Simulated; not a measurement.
# Ga4Sr4Sn4, a composed functional: a self-consistent calculation at fixed positions

Program: an electronic-structure code (development build), plane waves with its own PAW datasets. The cell is strained, with displaced atoms. It was generated, and needn't be a real material.

## Input

Lengths are in Å, energies in eV and positions fractional. Keys for the starting density, mixing and convergence are left out.

```yaml
crystal:
  lattice:
    - [4.571933, 0.05895, 0.027546]
    - [-2.234914, 3.748721, 0.021568]
    - [0.112942, 0.167318, 18.677256]
  atoms:
    - { symbol: Ga, position: [0.327146, 0.678031, 0.169785] }
    - { symbol: Ga, position: [0.595276, 0.327416, 0.653958] }
    - { symbol: Ga, position: [0.325016, 0.665736, 0.336517] }
    - { symbol: Ga, position: [0.703238, 0.387231, 0.835821] }
    - { symbol: Sr, position: [0.978793, 0.029365, 0.01045] }
    - { symbol: Sr, position: [0.046332, 0.995185, 0.497541] }
    - { symbol: Sn, position: [0.346408, 0.699671, 0.610088] }
    - { symbol: Sn, position: [0.646597, 0.315887, 0.121934] }
    - { symbol: Sn, position: [0.321163, 0.650064, 0.877933] }
    - { symbol: Sn, position: [0.624672, 0.276672, 0.37315] }
    - { symbol: Sr, position: [0.978898, 0.029986, 0.243235] }
    - { symbol: Sr, position: [0.044579, 0.019927, 0.74909] }
kpoints:
  mp_grid: { grid: [5, 5, 1], shift: [0.5, 0.0, 0.0] }
magnetization:
  spin_polarized: false
scf:
  occupations: { method: fermi_dirac }
  lower_state_search: "off"
hamiltonian:
  pseudopotentials: { kind: paw }
  xc: { exchange: r2scan, correlation: pbesol }
basis:
  ecutwfc: 500
```

## Result

- Free energy: -53626.0965 eV per cell, -4468.8414 eV per atom (its zero depends on the PAW datasets)
- Energy extrapolated to zero smearing: -53626.0650 eV per cell
- Valence electrons: 148
- k-points at the start of the run: 13
- Spin: not polarised

Electrons near each atom are the smooth valence density's integral over a sphere (radii in Å: Ga 1.40, Sr 1.40, Sn 1.40). The spheres may overlap, only waves up to 11 Å⁻¹ are summed, and the values aren't ionic charges.

| Atom | Electrons |
|---|---|
| Ga 1 | 12.18 |
| Ga 2 | 12.15 |
| Ga 3 | 12.17 |
| Ga 4 | 12.10 |
| Sr 5 | 7.99 |
| Sr 6 | 8.03 |
| Sn 7 | 12.47 |
| Sn 8 | 12.46 |
| Sn 9 | 12.40 |
| Sn 10 | 12.43 |
| Sr 11 | 8.19 |
| Sr 12 | 8.14 |

Long-wave Fourier components of the smooth valence density, as its integral over the cell times exp(-iG·r), in electrons:

| h k l | d, Å | Re | Im |
|---|---|---|---|
| 0 0 1 | 18.674 | -1.19 | -2.47 |
| 0 0 2 | 9.337 | -19.7 | -1.72 |
| 0 0 3 | 6.225 | -2.81 | 3.70 |
| 0 0 4 | 4.668 | -40.9 | -5.54 |
| 1 0 0 | 3.957 | -21.0 | -6.67 |
| 1 0 1 | 3.886 | 0.92 | 5.89 |
| 1 -1 0 | 3.866 | -15.6 | -1.92 |
| 1 0 -1 | 3.855 | 10.4 | 4.70 |
| 1 -1 1 | 3.786 | 11.6 | 9.46 |
| 1 -1 -1 | 3.785 | -10.8 | -1.78 |
| 0 1 0 | 3.777 | -13.6 | -1.84 |
| 0 0 5 | 3.735 | 6.33 | 0.26 |
| 0 1 1 | 3.715 | -0.30 | -5.48 |
| 0 1 -1 | 3.689 | -7.93 | 3.73 |

This state isn't known to be the ground state.
